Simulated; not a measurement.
# Ge5Gd, PBE: a self-consistent calculation at fixed positions

Program: an electronic-structure code (development build), plane waves with its own PAW datasets. The cell is a known structure type with other elements put in, at an estimated volume. It was generated, and needn't be a real material.

## Input

Lengths are in Å, energies in eV and positions fractional. Keys for the starting density, mixing and convergence are left out.

```yaml
crystal:
  lattice:
    - [5.546675, 0.0, 0.0]
    - [-2.773338, 4.803566, 0.0]
    - [0.0, 0.0, 4.460824]
  atoms:
    - { symbol: Ge, position: [0.5, 0.0, 0.5] }
    - { symbol: Ge, position: [0.5, 0.5, 0.5] }
    - { symbol: Ge, position: [0.0, 0.5, 0.5] }
    - { symbol: Ge, position: [0.3333, 0.6667, 0.0] }
    - { symbol: Ge, position: [0.6666, 0.3333, 0.0] }
    - { symbol: Gd, position: [0.0, 0.0, 0.0] }
kpoints:
  mp_grid: { grid: [4, 4, 4], shift: [0.0, 0.0, 0.5] }
magnetization:
  spin_polarized: false
scf:
  occupations: { method: fermi_dirac }
  lower_state_search: "off"
hamiltonian:
  pseudopotentials: { kind: paw }
  xc: pbe
basis:
  ecutwfc: 420
```

## Result

- Free energy: -30800.0905 eV per cell, -5133.3484 eV per atom (its zero depends on the PAW datasets)
- Energy extrapolated to zero smearing: -30799.6386 eV per cell
- Valence electrons: 88
- k-points at the start of the run: 14
- Spin: not polarised

Electrons near each atom are the smooth valence density's integral over a sphere (radii in Å: Ge 1.40, Gd 1.40). The spheres may overlap, only waves up to 11 Å⁻¹ are summed, and the values aren't ionic charges.

| Atom | Electrons |
|---|---|
| Ge 1 | 12.95 |
| Ge 2 | 12.95 |
| Ge 3 | 12.95 |
| Ge 4 | 12.96 |
| Ge 5 | 12.96 |
| Gd 6 | 15.91 |

Long-wave Fourier components of the smooth valence density, as its integral over the cell times exp(-iG·r), in electrons:

| h k l | d, Å | Re | Im |
|---|---|---|---|
| 0 1 0 | 4.804 | -9.59 | 0.00 |
| 1 0 0 | 4.804 | -9.60 | 0.00 |
| 1 -1 0 | 4.804 | -9.60 | 0.00 |
| 0 0 1 | 4.461 | 2.18 | 0.00 |
| 0 1 1 | 3.269 | 11.3 | 0.00 |
| 0 1 -1 | 3.269 | 11.3 | 0.00 |
| 1 0 1 | 3.269 | 11.3 | 0.00 |
| 1 0 -1 | 3.269 | 11.3 | 0.00 |
| 1 -1 1 | 3.269 | 11.3 | 0.00 |
| 1 -1 -1 | 3.269 | 11.3 | 0.00 |
| 1 1 0 | 2.773 | 18.9 | 0.01 |
| 1 -2 0 | 2.773 | 18.9 | 0.01 |
| 2 -1 0 | 2.773 | 18.9 | 0.01 |
| 0 2 0 | 2.402 | 25.1 | 0.00 |

This state isn't known to be the ground state.
